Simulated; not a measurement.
# Mn2Te2S, PBE: a self-consistent calculation at fixed positions

Program: an electronic-structure code (development build), plane waves with its own PAW datasets. The cell is a known structure type with other elements put in, then strained and with its atoms displaced. It was generated, and needn't be a real material.

## Input

Lengths are in Å, energies in eV and positions fractional. Keys for the starting density, mixing and convergence are left out.

```yaml
crystal:
  lattice:
    - [3.802289, 0.062736, 0.034749]
    - [-1.846814, 3.330828, -0.039701]
    - [-1.801885, 1.029157, 9.580236]
  atoms:
    - { symbol: Mn, position: [0.098539, 0.873501, 0.323527] }
    - { symbol: Mn, position: [0.88773, 0.097226, 0.676175] }
    - { symbol: Te, position: [0.699721, 0.295847, 0.150721] }
    - { symbol: Te, position: [0.299527, 0.728969, 0.859384] }
    - { symbol: S, position: [0.507558, 0.512799, 0.496434] }
kpoints:
  mp_grid: { grid: [5, 5, 2], shift: [0.5, 0.0, 0.5] }
magnetization:
  spin_polarized: false
scf:
  occupations: { method: fermi_dirac }
  lower_state_search: "off"
hamiltonian:
  pseudopotentials: { kind: paw }
  xc: pbe
basis:
  ecutwfc: 420
```

## Result

- Free energy: -22656.7840 eV per cell, -4531.3568 eV per atom (its zero depends on the PAW datasets)
- Energy extrapolated to zero smearing: -22656.5376 eV per cell
- Valence electrons: 68
- k-points at the start of the run: 25
- Spin: not polarised

Electrons near each atom are the smooth valence density's integral over a sphere (radii in Å: Mn 1.40, Te 1.40, S 1.32). The spheres may overlap, only waves up to 11 Å⁻¹ are summed, and the values aren't ionic charges.

| Atom | Electrons |
|---|---|
| Mn 1 | 14.03 |
| Mn 2 | 13.95 |
| Te 3 | 14.01 |
| Te 4 | 13.98 |
| S 5 | 5.12 |

Long-wave Fourier components of the smooth valence density, as its integral over the cell times exp(-iG·r), in electrons:

| h k l | d, Å | Re | Im |
|---|---|---|---|
| 0 0 1 | 9.603 | -0.06 | -0.72 |
| 0 0 2 | 4.802 | -17.6 | 0.59 |
| 0 1 0 | 3.343 | 9.44 | 2.15 |
| 1 0 0 | 3.337 | 7.99 | 0.89 |
| 0 1 1 | 3.263 | -9.84 | 2.28 |
| 1 0 -1 | 3.262 | -11.6 | -0.66 |
| 1 -1 -1 | 3.234 | 11.5 | -1.18 |
| 0 0 3 | 3.201 | 0.04 | 1.59 |
| 1 -1 0 | 3.197 | -9.76 | -1.51 |
| 0 1 -1 | 3.061 | -4.12 | -2.64 |
| 1 0 1 | 3.052 | -5.37 | -1.24 |
| 1 -1 -2 | 2.948 | -3.09 | 2.80 |
| 1 0 -2 | 2.888 | -37.0 | -1.59 |
| 0 1 2 | 2.886 | -37.9 | 0.48 |

This state isn't known to be the ground state.
